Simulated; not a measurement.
# Ni2S4InFe, r2SCAN: a self-consistent calculation at fixed positions

Program: an electronic-structure code (development build), plane waves with its own PAW datasets. The cell is a known structure type with other elements put in, then strained and with its atoms displaced. It was generated, and needn't be a real material.

## Input

Lengths are in Å, energies in eV and positions fractional. Keys for the starting density, mixing and convergence are left out.

```yaml
crystal:
  lattice:
    - [5.383519, 0.027963, -0.019399]
    - [0.027963, 5.340713, -0.036056]
    - [-0.019399, -0.036056, 5.352423]
  atoms:
    - { symbol: Ni, position: [0.992339, 0.514237, 0.49117] }
    - { symbol: Ni, position: [0.496929, 0.003574, 0.491233] }
    - { symbol: S, position: [0.255878, 0.244149, 0.215709] }
    - { symbol: S, position: [0.282425, 0.754492, 0.754667] }
    - { symbol: S, position: [0.742795, 0.721242, 0.232991] }
    - { symbol: S, position: [0.772341, 0.26675, 0.758] }
    - { symbol: In, position: [0.05835, 0.009275, 0.997555] }
    - { symbol: Fe, position: [0.51733, 0.503673, 0.960457] }
kpoints:
  mp_grid: { grid: [4, 4, 4], shift: [0.0, 0.5, 0.0] }
magnetization:
  spin_polarized: true
scf:
  occupations: { method: fermi_dirac }
hamiltonian:
  pseudopotentials: { kind: paw }
  xc: r2scan
basis:
  ecutwfc: 500
```

## Result

- Free energy: -25412.7385 eV per cell, -3176.5923 eV per atom (its zero depends on the PAW datasets)
- Energy extrapolated to zero smearing: -25412.6726 eV per cell
- Valence electrons: 89
- k-points at the start of the run: 32
- Spin: collinear
- Total spin moment of the cell: about -1.1 μB

Electrons near each atom are the smooth valence density's integral over a sphere (radii in Å: Ni 1.38, S 1.32, In 1.40, Fe 1.40). The spheres may overlap, only waves up to 11 Å⁻¹ are summed, and the values aren't ionic charges. The spin moments are the program's own, from other spheres that don't overlap.

| Atom | Electrons | Spin moment, μB |
|---|---|---|
| Ni 1 | 17.47 | 1.02 |
| Ni 2 | 17.39 | 1.09 |
| S 3 | 5.81 | 0.00 |
| S 4 | 5.72 | -0.01 |
| S 5 | 5.50 | 0.04 |
| S 6 | 5.58 | 0.01 |
| In 7 | 12.12 | 0.00 |
| Fe 8 | 15.88 | -2.95 |

Long-wave Fourier components of the smooth valence density, as its integral over the cell times exp(-iG·r), in electrons:

| h k l | d, Å | Re | Im |
|---|---|---|---|
| 1 0 0 | 5.383 | -4.86 | -1.67 |
| 0 0 1 | 5.352 | -6.37 | 1.92 |
| 0 1 0 | 5.340 | -4.55 | 0.75 |
| 1 1 0 | 3.811 | -9.19 | -7.30 |
| 1 0 -1 | 3.809 | -3.66 | 0.29 |
| 0 1 -1 | 3.806 | -3.39 | 1.01 |
| 1 0 1 | 3.782 | -4.20 | -5.58 |
| 1 -1 0 | 3.772 | -8.46 | -6.44 |
| 0 1 1 | 3.755 | -3.58 | -4.43 |
| 1 1 -1 | 3.126 | 44.0 | -20.9 |
| 1 -1 1 | 3.090 | 45.4 | -7.46 |
| 1 1 1 | 3.083 | 45.9 | 9.89 |
| 1 -1 -1 | 3.076 | 47.3 | 5.59 |
| 2 0 0 | 2.692 | 32.8 | -3.74 |

This state isn't known to be the ground state.
